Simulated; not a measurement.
# Ta2S4Sn2, revPBE with spin-orbit coupling: a self-consistent calculation at fixed positions

Program: an electronic-structure code (development build), plane waves with its own PAW datasets. The cell matches entry 1524322 of the Crystallography Open Database, at 0.976 times its volume per atom.

## Input

Lengths are in Å, energies in eV and positions fractional. Keys for the starting density, mixing and convergence are left out.

```yaml
crystal:
  lattice:
    - [3.2713385, 0.0, 0.0]
    - [-1.63566925, 2.83306048, 0.0]
    - [0.0, 0.0, 17.25933594]
  atoms:
    - { symbol: Ta, position: [0.3333, 0.6667, 0.25] }
    - { symbol: Ta, position: [0.6666, 0.3333, 0.75] }
    - { symbol: S, position: [0.0, 0.0, 0.16] }
    - { symbol: S, position: [0.0, 0.0, 0.66] }
    - { symbol: S, position: [0.0, 0.0, 0.34] }
    - { symbol: S, position: [0.0, 0.0, 0.84] }
    - { symbol: Sn, position: [0.0, 0.0, 0.0] }
    - { symbol: Sn, position: [0.0, 0.0, 0.5] }
kpoints:
  mp_grid: { grid: [6, 6, 1], shift: [0.0, 0.0, 0.0] }
magnetization:
  noncollinear: true
  spin_orbit: true
scf:
  occupations: { method: fermi_dirac, width: 0.0194 }
hamiltonian:
  pseudopotentials: { kind: paw_fr }
  xc: revpbe
basis:
  ecutwfc: 420
```

## Result

- Free energy: -35616.9791 eV per cell, -4452.1224 eV per atom (its zero depends on the PAW datasets)
- Energy extrapolated to zero smearing: -35616.9747 eV per cell
- Valence electrons: 78
- k-points at the start of the run: 13
- Spin: spinor wavefunctions, with every site's spin moment under 0.01 μB

Electrons near each atom are the smooth valence density's integral over a sphere (radii in Å: Ta 1.40, S 1.32, Sn 1.40). The spheres may overlap, only waves up to 11 Å⁻¹ are summed, and the values aren't ionic charges.

| Atom | Electrons |
|---|---|
| Ta 1 | 11.48 |
| Ta 2 | 11.48 |
| S 3 | 5.60 |
| S 4 | 5.60 |
| S 5 | 5.60 |
| S 6 | 5.60 |
| Sn 7 | 12.12 |
| Sn 8 | 12.12 |

Long-wave Fourier components of the smooth valence density, as its integral over the cell times exp(-iG·r), in electrons:

| h k l | d, Å | Re | Im |
|---|---|---|---|
| 0 0 2 | 8.630 | -7.15 | 0.00 |
| 0 0 4 | 4.315 | 28.7 | 0.00 |
| 0 0 6 | 2.877 | 13.0 | 0.00 |
| 1 0 0 | 2.833 | 18.7 | 0.00 |
| 1 -1 0 | 2.833 | 18.7 | 0.00 |
| 0 1 0 | 2.833 | 18.7 | 0.00 |
| 1 0 1 | 2.796 | -10.4 | 0.00 |
| 1 0 -1 | 2.796 | 10.4 | 0.00 |
| 1 -1 1 | 2.796 | 10.4 | 0.00 |
| 1 -1 -1 | 2.796 | -10.4 | 0.00 |
| 0 1 1 | 2.796 | 10.4 | 0.00 |
| 0 1 -1 | 2.796 | -10.4 | 0.00 |
| 1 0 2 | 2.692 | 16.7 | 0.00 |
| 1 0 -2 | 2.692 | 16.7 | 0.00 |

This state isn't known to be the ground state.
